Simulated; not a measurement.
# S4Mo2, r2SCAN with spin-orbit coupling: a self-consistent calculation at fixed positions

Program: an electronic-structure code (development build), plane waves with its own PAW datasets. The cell is a known structure type with other elements put in, at an estimated volume. It was generated, and needn't be a real material.

## Input

Lengths are in Å, energies in eV and positions fractional. Keys for the starting density, mixing and convergence are left out.

```yaml
crystal:
  lattice:
    - [1.554468, 2.692416, 0.0]
    - [-1.554468, 2.692416, 0.0]
    - [0.0, 0.0, 12.197467]
  atoms:
    - { symbol: S, position: [0.3333, 0.3334, 0.625] }
    - { symbol: S, position: [0.6666, 0.6667, 0.125] }
    - { symbol: S, position: [0.3333, 0.3334, 0.875] }
    - { symbol: S, position: [0.6667, 0.6667, 0.375] }
    - { symbol: Mo, position: [0.3333, 0.3334, 0.25] }
    - { symbol: Mo, position: [0.6666, 0.6667, 0.75] }
kpoints:
  mp_grid: { grid: [7, 7, 2], shift: [0.0, 0.0, 0.0] }
magnetization:
  noncollinear: true
  spin_orbit: true
scf:
  occupations: { method: cold, width: 0.0113 }
hamiltonian:
  pseudopotentials: { kind: paw_fr }
  xc: r2scan
basis:
  ecutwfc: 500
```

## Result

- Free energy: -13551.3985 eV per cell, -2258.5664 eV per atom (its zero depends on the PAW datasets)
- Energy extrapolated to zero smearing: -13551.3985 eV per cell
- Valence electrons: 52
- k-points at the start of the run: 50
- Spin: spinor wavefunctions, with every site's spin moment under 0.01 μB

Electrons near each atom are the smooth valence density's integral over a sphere (radii in Å: S 1.32, Mo 1.40). The spheres may overlap, only waves up to 11 Å⁻¹ are summed, and the values aren't ionic charges.

| Atom | Electrons |
|---|---|
| S 1 | 5.61 |
| S 2 | 5.61 |
| S 3 | 5.61 |
| S 4 | 5.61 |
| Mo 5 | 13.15 |
| Mo 6 | 13.15 |

Long-wave Fourier components of the smooth valence density, as its integral over the cell times exp(-iG·r), in electrons:

| h k l | d, Å | Re | Im |
|---|---|---|---|
| 0 0 2 | 6.099 | -23.7 | 0.00 |
| 0 0 4 | 3.049 | 5.03 | 0.00 |
| 0 1 0 | 2.692 | -11.2 | 0.00 |
| 1 0 0 | 2.692 | -11.2 | 0.00 |
| 1 1 0 | 2.692 | -11.2 | 0.00 |
| 0 1 1 | 2.629 | -6.48 | 0.00 |
| 0 1 -1 | 2.629 | 6.48 | 0.00 |
| 1 0 1 | 2.629 | -6.48 | 0.00 |
| 1 0 -1 | 2.629 | 6.48 | 0.00 |
| 1 1 1 | 2.629 | 6.48 | 0.00 |
| 1 1 -1 | 2.629 | -6.48 | 0.00 |
| 0 1 2 | 2.463 | 6.05 | 0.00 |
| 0 1 -2 | 2.463 | 6.05 | 0.00 |
| 1 0 2 | 2.463 | 6.05 | 0.00 |

This state isn't known to be the ground state.
